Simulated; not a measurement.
# YKSe2, PBEsol: a self-consistent calculation at fixed positions

Program: an electronic-structure code (development build), plane waves with its own PAW datasets. The cell is a known structure type with other elements put in, at an estimated volume. It was generated, and needn't be a real material.

## Input

Lengths are in Å, energies in eV and positions fractional. Keys for the starting density, mixing and convergence are left out.

```yaml
crystal:
  lattice:
    - [4.086369, 0.0, 0.0]
    - [-2.043185, 3.538902, 0.0]
    - [0.0, -2.359265, 7.412153]
  atoms:
    - { symbol: "Y", position: [0.5, 0.0, 0.5], spin: 0.25 }
    - { symbol: K, position: [0.0, 0.0, 0.0], spin: 0.25 }
    - { symbol: Se, position: [0.23444, 0.46888, 0.70332], spin: 0.25 }
    - { symbol: Se, position: [0.76556, 0.53112, 0.29668], spin: 0.25 }
kpoints:
  mp_grid: { grid: [5, 5, 3], shift: [0.0, 0.0, 0.0] }
magnetization:
  spin_polarized: true
scf:
  occupations: { method: fermi_dirac, width: 0.0257 }
hamiltonian:
  pseudopotentials: { kind: paw }
  xc: pbesol
basis:
  ecutwfc: 420
total_charge: -1.0
```

## Result

- Free energy: -16156.9579 eV per cell, -4039.2395 eV per atom (its zero depends on the PAW datasets)
- Energy extrapolated to zero smearing: -16156.9562 eV per cell
- Valence electrons: 53
- k-points at the start of the run: 38 (the crystal's symmetry wasn't imposed)
- Spin: collinear, with every site's spin moment under 0.01 μB

Electrons near each atom are the smooth valence density's integral over a sphere (radii in Å: Y 1.40, K 1.40, Se 1.40). The spheres may overlap, only waves up to 11 Å⁻¹ are summed, and the values aren't ionic charges.

| Atom | Electrons |
|---|---|
| Y 1 | 9.08 |
| K 2 | 7.96 |
| Se 3 | 15.25 |
| Se 4 | 15.25 |

Long-wave Fourier components of the smooth valence density, as its integral over the cell times exp(-iG·r), in electrons:

| h k l | d, Å | Re | Im |
|---|---|---|---|
| 0 0 1 | 7.412 | -10.2 | 0.00 |
| 0 0 2 | 3.706 | -8.23 | 0.00 |
| 0 1 -1 | 3.495 | 1.84 | 0.00 |
| 1 -1 0 | 3.495 | 1.84 | 0.00 |
| 1 0 0 | 3.495 | 1.84 | 0.00 |
| 0 1 0 | 3.372 | -11.5 | 0.00 |
| 1 -1 1 | 3.372 | -11.5 | 0.00 |
| 1 0 -1 | 3.372 | -11.5 | 0.00 |
| 0 1 -2 | 2.985 | 30.4 | 0.00 |
| 1 -1 -1 | 2.985 | 30.4 | 0.00 |
| 1 0 1 | 2.985 | 30.4 | 0.00 |
| 0 1 1 | 2.769 | 9.56 | 0.00 |
| 1 -1 2 | 2.769 | 9.56 | 0.00 |
| 1 0 -2 | 2.769 | 9.56 | 0.00 |

This state isn't known to be the ground state.
